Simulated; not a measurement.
# Rb2Ir2Ga2S6, a composed functional: a self-consistent calculation at fixed positions

Program: an electronic-structure code (development build), plane waves with its own PAW datasets. The cell is a known structure type with other elements put in, at an estimated volume. It was generated, and needn't be a real material.

## Input

Lengths are in Å, energies in eV and positions fractional. Keys for the starting density, mixing and convergence are left out.

```yaml
crystal:
  lattice:
    - [3.941915, 0.0, 0.0]
    - [1.970958, -7.149342, 0.0]
    - [0.0, 0.0, -10.17092]
  atoms:
    - { symbol: Rb, position: [0.7418, 0.5164, 0.75] }
    - { symbol: Rb, position: [0.2582, 0.4836, 0.25] }
    - { symbol: Ir, position: [0.46517, 0.06966, 0.75] }
    - { symbol: Ir, position: [0.53483, 0.93034, 0.25] }
    - { symbol: Ga, position: [0.0, 0.0, 0.0] }
    - { symbol: Ga, position: [0.0, 0.0, 0.5] }
    - { symbol: S, position: [0.05873, 0.88254, 0.75] }
    - { symbol: S, position: [0.94127, 0.11746, 0.25] }
    - { symbol: S, position: [0.37895, 0.2421, 0.94161] }
    - { symbol: S, position: [0.62105, 0.7579, 0.44161] }
    - { symbol: S, position: [0.62105, 0.7579, 0.05839] }
    - { symbol: S, position: [0.37895, 0.2421, 0.55839] }
kpoints:
  mp_grid: { grid: [5, 3, 2], shift: [0.0, 0.0, 0.5] }
magnetization:
  spin_polarized: false
scf:
  occupations: { method: gaussian, width: 0.0409 }
  lower_state_search: "off"
hamiltonian:
  pseudopotentials: { kind: paw }
  xc: { exchange: { rpbe: 0.86, rpw86: 0.14 }, correlation: pbesol }
basis:
  ecutwfc: 420
```

## Result

- Free energy: -43573.8274 eV per cell, -3631.1523 eV per atom (its zero depends on the PAW datasets)
- Energy extrapolated to zero smearing: -43573.8228 eV per cell
- Valence electrons: 114
- k-points at the start of the run: 8
- Spin: not polarised

Electrons near each atom are the smooth valence density's integral over a sphere (radii in Å: Rb 1.40, Ir 1.40, Ga 1.40, S 1.32). The spheres may overlap, only waves up to 11 Å⁻¹ are summed, and the values aren't ionic charges.

| Atom | Electrons |
|---|---|
| Rb 1 | 7.47 |
| Rb 2 | 7.47 |
| Ir 3 | 16.05 |
| Ir 4 | 16.05 |
| Ga 5 | 11.73 |
| Ga 6 | 11.73 |
| S 7 | 5.41 |
| S 8 | 5.41 |
| S 9 | 5.33 |
| S 10 | 5.33 |
| S 11 | 5.33 |
| S 12 | 5.33 |

Long-wave Fourier components of the smooth valence density, as its integral over the cell times exp(-iG·r), in electrons:

| h k l | d, Å | Re | Im |
|---|---|---|---|
| 0 1 0 | 7.149 | 45.3 | 0.00 |
| 0 1 1 | 5.849 | 11.4 | 0.00 |
| 0 1 -1 | 5.849 | -11.4 | 0.00 |
| 0 0 2 | 5.085 | -14.0 | 0.00 |
| 0 1 2 | 4.144 | 4.18 | 0.00 |
| 0 1 -2 | 4.144 | 4.18 | 0.00 |
| 1 0 0 | 3.800 | -7.63 | 0.00 |
| 1 1 0 | 3.800 | -7.63 | 0.00 |
| 0 2 0 | 3.575 | 31.2 | 0.00 |
| 1 0 1 | 3.560 | 0.62 | 0.00 |
| 1 0 -1 | 3.560 | -0.62 | 0.00 |
| 1 1 1 | 3.560 | -0.62 | 0.00 |
| 1 1 -1 | 3.560 | 0.62 | 0.00 |
| 0 2 1 | 3.372 | 12.9 | 0.00 |

This state isn't known to be the ground state.
